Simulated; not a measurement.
# LiCH4, a composed functional: a self-consistent calculation at fixed positions

Program: an electronic-structure code (development build), plane waves with its own PAW datasets. The system is an isolated atom, molecule or cluster in a periodic box.

## Input

Lengths are in Å, energies in eV and positions fractional. Keys for the starting density, mixing and convergence are left out.

```yaml
crystal:
  lattice:
    - [15.134026, 0.0, 0.0]
    - [0.0, 15.134026, 0.0]
    - [0.0, 0.0, 15.134026]
  atoms:
    - { symbol: Li, position: [0.5, 0.5, 0.5] }
    - { symbol: C, position: [0.60065436, 0.5, 0.569827001] }
    - { symbol: H, position: [0.581429485, 0.5, 0.639236914] }
    - { symbol: H, position: [0.639559623, 0.441120262, 0.555443372] }
    - { symbol: H, position: [0.639559623, 0.558879738, 0.555443372] }
    - { symbol: H, position: [0.418916838, 0.5, 0.556249864] }
kpoints:
  mp_grid: { grid: [1, 1, 1], shift: [0.0, 0.0, 0.0] }
magnetization:
  spin_polarized: false
scf:
  occupations: { method: fermi_dirac }
  lower_state_search: "off"
hamiltonian:
  pseudopotentials: { kind: paw }
  xc: { exchange: { b88: 0.23, rpbe: 0.77 }, correlation: pbe }
basis:
  ecutwfc: 420
```

## Result

- Free energy: -518.7574 eV per cell, -86.4596 eV per atom (its zero depends on the PAW datasets)
- Energy extrapolated to zero smearing: -518.6877 eV per cell
- Valence electrons: 11
- k-points at the start of the run: 1
- Spin: not polarised

Electrons near each atom are the smooth valence density's integral over a sphere (radii in Å: Li 1.40, C 1.06, H 0.66). The spheres may overlap, only waves up to 11 Å⁻¹ are summed, and the values aren't ionic charges.

| Atom | Electrons |
|---|---|
| Li 1 | 3.13 |
| C 2 | 4.33 |
| H 3 | 0.87 |
| H 4 | 0.87 |
| H 5 | 0.87 |
| H 6 | 0.59 |

Long-wave Fourier components of the smooth valence density, as its integral over the cell times exp(-iG·r), in electrons:

| h k l | d, Å | Re | Im |
|---|---|---|---|
| 0 0 1 | 15.134 | -9.86 | 3.64 |
| 0 1 0 | 15.134 | -10.7 | 0.00 |
| 1 0 0 | 15.134 | -9.00 | 3.73 |
| 0 1 1 | 10.701 | 9.55 | -3.52 |
| 0 1 -1 | 10.701 | 9.55 | 3.52 |
| 1 0 1 | 10.701 | 6.45 | -6.07 |
| 1 0 -1 | 10.701 | 9.72 | -0.37 |
| 1 1 0 | 10.701 | 8.73 | -3.57 |
| 1 -1 0 | 10.701 | 8.73 | -3.57 |
| 1 1 1 | 8.738 | -6.28 | 5.84 |
| 1 1 -1 | 8.738 | -9.44 | 0.32 |
| 1 -1 1 | 8.738 | -6.28 | 5.84 |
| 1 -1 -1 | 8.738 | -9.44 | 0.32 |
| 0 0 2 | 7.567 | 7.02 | -5.90 |

This state isn't known to be the ground state.
